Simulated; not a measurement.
# Si2C2Yb, LDA with spin-orbit coupling: a self-consistent calculation at fixed positions

Program: an electronic-structure code (development build), plane waves with its own PAW datasets. The cell is a crystal's, with a point defect. It was generated, and needn't be a real material.

## Input

Lengths are in Å, energies in eV and positions fractional. Keys for the starting density, mixing and convergence are left out.

```yaml
crystal:
  lattice:
    - [-0.003545, 3.824511, -0.018642]
    - [3.79802, -0.003545, -0.027563]
    - [1.930367, 1.93289, -4.683022]
  atoms:
    - { symbol: Si, position: [0.805981, 0.297105, 0.469506] }
    - { symbol: C, position: [0.187958, 0.800333, 0.522226] }
    - { symbol: Si, position: [0.425432, 0.388665, 0.229027] }
    - { symbol: C, position: [0.642068, 0.607115, 0.753047] }
    - { symbol: Yb, position: [0.996262, 0.041337, 0.971241] }
kpoints:
  mp_grid: { grid: [5, 5, 4], shift: [0.0, 0.5, 0.5] }
magnetization:
  noncollinear: true
  spin_orbit: true
scf:
  occupations: { method: fermi_dirac, width: 0.0658 }
hamiltonian:
  pseudopotentials: { kind: paw_fr }
  xc: lda
basis:
  ecutwfc: 420
```

## Result

- Free energy: -15273.6728 eV per cell, -3054.7346 eV per atom (its zero depends on the PAW datasets)
- Energy extrapolated to zero smearing: -15273.6495 eV per cell
- Valence electrons: 40
- k-points at the start of the run: 50
- Spin: spinor wavefunctions, with every site's spin moment under 0.01 μB

Electrons near each atom are the smooth valence density's integral over a sphere (radii in Å: Si 1.40, C 1.06, Yb 1.40). The spheres may overlap, only waves up to 11 Å⁻¹ are summed, and the values aren't ionic charges.

| Atom | Electrons |
|---|---|
| Si 1 | 3.72 |
| C 2 | 3.39 |
| Si 3 | 3.85 |
| C 4 | 3.45 |
| Yb 5 | 22.17 |

Long-wave Fourier components of the smooth valence density, as its integral over the cell times exp(-iG·r), in electrons:

| h k l | d, Å | Re | Im |
|---|---|---|---|
| 0 0 1 | 4.659 | 14.6 | 4.40 |
| 1 0 1 | 3.550 | 13.7 | 4.38 |
| 0 1 1 | 3.535 | 14.0 | -3.21 |
| 1 0 0 | 3.526 | 16.3 | 0.76 |
| 0 1 0 | 3.499 | 14.3 | -2.92 |
| 1 -1 0 | 2.697 | 15.1 | 2.49 |
| 1 1 1 | 2.692 | 15.4 | -0.53 |
| 1 0 2 | 2.423 | 14.6 | 3.01 |
| 0 1 2 | 2.421 | 16.7 | 1.62 |
| 1 0 -1 | 2.400 | 14.3 | -0.28 |
| 0 1 -1 | 2.388 | 13.9 | -6.28 |
| 1 1 2 | 2.348 | 15.6 | 2.53 |
| 1 -1 -1 | 2.338 | 14.9 | 1.21 |
| 1 -1 1 | 2.331 | 14.2 | 8.20 |

This state isn't known to be the ground state.
